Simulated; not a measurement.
# F6Rb2Th, PBE: a self-consistent calculation at fixed positions

Program: an electronic-structure code (development build), plane waves with its own PAW datasets. The cell matches entry 2310863 of the Crystallography Open Database, at 1.017 times its volume per atom.

## Input

Lengths are in Å, energies in eV and positions fractional. Keys for the starting density, mixing and convergence are left out.

```yaml
crystal:
  lattice:
    - [3.444659, 5.966321, 0.0]
    - [-3.444659, 5.966321, 0.0]
    - [0.0, 0.0, 3.851984]
  atoms:
    - { symbol: F, position: [0.22, 0.78, 0.5] }
    - { symbol: F, position: [0.78, 0.0, 0.5] }
    - { symbol: F, position: [0.0, 0.22, 0.5] }
    - { symbol: Rb, position: [0.3333, 0.3334, 0.5] }
    - { symbol: Rb, position: [0.6667, 0.6666, 0.5] }
    - { symbol: F, position: [0.64, 0.36, 0.0] }
    - { symbol: F, position: [0.36, 0.0, 0.0] }
    - { symbol: F, position: [0.0, 0.64, 0.0] }
    - { symbol: Th, position: [0.0, 0.0, 0.0] }
kpoints:
  mp_grid: { grid: [3, 3, 5], shift: [0.0, 0.0, 0.5] }
magnetization:
  spin_polarized: false
scf:
  occupations: { method: fermi_dirac }
  lower_state_search: "off"
hamiltonian:
  pseudopotentials: { kind: paw }
  xc: pbe
basis:
  ecutwfc: 420
```

## Result

- Free energy: -24633.7281 eV per cell, -2737.0809 eV per atom (its zero depends on the PAW datasets)
- Energy extrapolated to zero smearing: -24633.7281 eV per cell
- Valence electrons: 72
- k-points at the start of the run: 12
- Spin: not polarised

Electrons near each atom are the smooth valence density's integral over a sphere (radii in Å: F 0.96, Rb 1.40, Th 1.40). The spheres may overlap, only waves up to 11 Å⁻¹ are summed, and the values aren't ionic charges.

| Atom | Electrons |
|---|---|
| F 1 | 6.72 |
| F 2 | 6.72 |
| F 3 | 6.72 |
| Rb 4 | 7.48 |
| Rb 5 | 7.48 |
| F 6 | 6.68 |
| F 7 | 6.68 |
| F 8 | 6.68 |
| Th 9 | 8.35 |

Long-wave Fourier components of the smooth valence density, as its integral over the cell times exp(-iG·r), in electrons:

| h k l | d, Å | Re | Im |
|---|---|---|---|
| 0 1 0 | 5.966 | 8.61 | 0.00 |
| 1 1 0 | 5.966 | 8.62 | 0.00 |
| 1 0 0 | 5.966 | 8.62 | 0.00 |
| 0 0 1 | 3.852 | -5.25 | 0.00 |
| 1 2 0 | 3.445 | 2.79 | -5.67 |
| 1 -1 0 | 3.445 | 2.79 | -5.67 |
| 2 1 0 | 3.445 | 2.79 | 5.67 |
| 0 1 1 | 3.236 | -0.49 | 0.00 |
| 0 1 -1 | 3.236 | -0.49 | 0.00 |
| 1 0 1 | 3.236 | -0.49 | 0.00 |
| 1 0 -1 | 3.236 | -0.49 | 0.00 |
| 1 1 1 | 3.236 | -0.49 | 0.00 |
| 1 1 -1 | 3.236 | -0.49 | 0.00 |
| 0 2 0 | 2.983 | -1.62 | 0.00 |

This state isn't known to be the ground state.
